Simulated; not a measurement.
# DyNiF6, PBE: a self-consistent calculation at fixed positions

Program: an electronic-structure code (development build), plane waves with its own PAW datasets. The cell is a known structure type with other elements put in, then strained and with its atoms displaced. It was generated, and needn't be a real material.

## Input

Lengths are in Å, energies in eV and positions fractional. Keys for the starting density, mixing and convergence are left out.

```yaml
crystal:
  lattice:
    - [2.60862, 4.494142, 0.00519]
    - [-2.620058, 4.500746, -0.00077]
    - [0.009179, -2.995998, 4.715309]
  atoms:
    - { symbol: Dy, position: [0.499795, 0.523915, 0.51179] }
    - { symbol: Ni, position: [0.016426, 0.016059, 0.011242] }
    - { symbol: F, position: [0.233357, 0.897674, 0.76257] }
    - { symbol: F, position: [0.693531, 0.237559, 0.779216] }
    - { symbol: F, position: [0.861556, 0.644372, 0.756752] }
    - { symbol: F, position: [0.796896, 0.132636, 0.225592] }
    - { symbol: F, position: [0.373288, 0.749359, 0.237199] }
    - { symbol: F, position: [0.090607, 0.410025, 0.229077] }
kpoints:
  mp_grid: { grid: [4, 4, 4], shift: [0.5, 0.5, 0.0] }
magnetization:
  spin_polarized: false
scf:
  occupations: { method: fermi_dirac }
  lower_state_search: "off"
hamiltonian:
  pseudopotentials: { kind: paw }
  xc: pbe
basis:
  ecutwfc: 420
```

## Result

- Free energy: -21295.1982 eV per cell, -2661.8998 eV per atom (its zero depends on the PAW datasets)
- Energy extrapolated to zero smearing: -21294.8026 eV per cell
- Valence electrons: 80
- k-points at the start of the run: 32
- Spin: not polarised

Electrons near each atom are the smooth valence density's integral over a sphere (radii in Å: Dy 1.40, Ni 1.38, F 0.96). The spheres may overlap, only waves up to 11 Å⁻¹ are summed, and the values aren't ionic charges.

| Atom | Electrons |
|---|---|
| Dy 1 | 18.33 |
| Ni 2 | 18.57 |
| F 3 | 6.74 |
| F 4 | 6.74 |
| F 5 | 6.74 |
| F 6 | 6.75 |
| F 7 | 6.73 |
| F 8 | 6.69 |

Long-wave Fourier components of the smooth valence density, as its integral over the cell times exp(-iG·r), in electrons:

| h k l | d, Å | Re | Im |
|---|---|---|---|
| 0 0 1 | 4.717 | 3.96 | 0.08 |
| 0 1 0 | 4.309 | 0.44 | 1.49 |
| 1 0 0 | 4.305 | 5.03 | 1.01 |
| 1 1 -1 | 4.285 | 1.17 | -0.39 |
| 0 1 -1 | 3.815 | 33.3 | -5.45 |
| 1 0 -1 | 3.802 | 35.4 | 1.60 |
| 1 1 0 | 3.797 | 35.8 | -8.38 |
| 1 0 1 | 2.788 | 19.6 | -2.46 |
| 0 1 1 | 2.785 | 21.0 | -3.64 |
| 1 1 -2 | 2.779 | 18.9 | 1.05 |
| 1 -1 0 | 2.614 | 9.05 | 3.51 |
| 1 2 -1 | 2.604 | 12.0 | -4.12 |
| 2 1 -1 | 2.598 | 9.74 | -2.18 |
| 0 1 -2 | 2.401 | 1.03 | -1.04 |

This state isn't known to be the ground state.
